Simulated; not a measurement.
# Rb2KF6V, r2SCAN: a self-consistent calculation at fixed positions

Program: an electronic-structure code (development build), plane waves with its own PAW datasets. The cell is a slab in vacuum. It was generated, and needn't be a real material.

## Input

Lengths are in Å, energies in eV and positions fractional. Keys for the starting density, mixing and convergence are left out.

```yaml
crystal:
  lattice:
    - [6.24487, 0.0, 0.0]
    - [3.216275, -5.417397, 0.0]
    - [0.0, 0.0, 18.047341]
  atoms:
    - { symbol: Rb, position: [0.424309, 0.477442, 0.179455] }
    - { symbol: Rb, position: [0.791828, 0.782753, 0.042932] }
    - { symbol: K, position: [0.760406, 0.803003, 0.242321] }
    - { symbol: F, position: [0.395858, 0.974546, 0.166778] }
    - { symbol: F, position: [0.947366, 0.423641, 0.171544] }
    - { symbol: F, position: [0.819345, 0.273645, 0.042608] }
    - { symbol: F, position: [0.267972, 0.817864, 0.039935] }
    - { symbol: F, position: [0.288074, 0.270275, 0.039482] }
    - { symbol: F, position: [0.973919, 0.97121, 0.16884] }
    - { symbol: V, position: [0.111972, 0.143642, 0.104952] }
kpoints:
  mp_grid: { grid: [4, 4, 1], shift: [0.5, 0.5, 0.0] }
magnetization:
  spin_polarized: true
scf:
  occupations: { method: gaussian, width: 0.0208 }
hamiltonian:
  pseudopotentials: { kind: paw }
  xc: r2scan
basis:
  ecutwfc: 500
```

## Result

- Free energy: -15885.6739 eV per cell, -1588.5674 eV per atom (its zero depends on the PAW datasets)
- Energy extrapolated to zero smearing: -15885.6739 eV per cell
- Valence electrons: 82
- k-points at the start of the run: 8
- Spin: collinear
- Total spin moment of the cell: about 2.0 μB

Electrons near each atom are the smooth valence density's integral over a sphere (radii in Å: Rb 1.40, K 1.40, F 0.96, V 1.40). The spheres may overlap, only waves up to 11 Å⁻¹ are summed, and the values aren't ionic charges. The spin moments are the program's own, from other spheres that don't overlap.

| Atom | Electrons | Spin moment, μB |
|---|---|---|
| Rb 1 | 7.43 | 0.00 |
| Rb 2 | 7.44 | 0.00 |
| K 3 | 7.89 | 0.00 |
| F 4 | 6.77 | 0.01 |
| F 5 | 6.76 | 0.02 |
| F 6 | 6.71 | 0.00 |
| F 7 | 6.68 | 0.01 |
| F 8 | 6.69 | 0.01 |
| F 9 | 6.73 | 0.00 |
| V 10 | 12.59 | 1.50 |

Long-wave Fourier components of the smooth valence density, as its integral over the cell times exp(-iG·r), in electrons:

| h k l | d, Å | Re | Im |
|---|---|---|---|
| 0 0 1 | 18.047 | 53.5 | -50.2 |
| 0 0 2 | 9.024 | 4.15 | -50.8 |
| 0 0 3 | 6.016 | -13.2 | -19.4 |
| 1 1 0 | 5.451 | -5.20 | -13.3 |
| 0 1 0 | 5.417 | 11.9 | -4.06 |
| 1 0 0 | 5.370 | 12.6 | -4.44 |
| 1 1 1 | 5.218 | -7.67 | -7.26 |
| 1 1 -1 | 5.218 | 6.82 | -16.5 |
| 0 1 1 | 5.189 | 8.19 | -14.9 |
| 0 1 -1 | 5.189 | 8.50 | -0.36 |
| 1 0 1 | 5.147 | 8.97 | -15.2 |
| 1 0 -1 | 5.147 | 9.96 | -0.12 |
| 1 1 2 | 4.666 | -9.88 | -5.39 |
| 1 1 -2 | 4.666 | 17.8 | -4.85 |

This state isn't known to be the ground state.
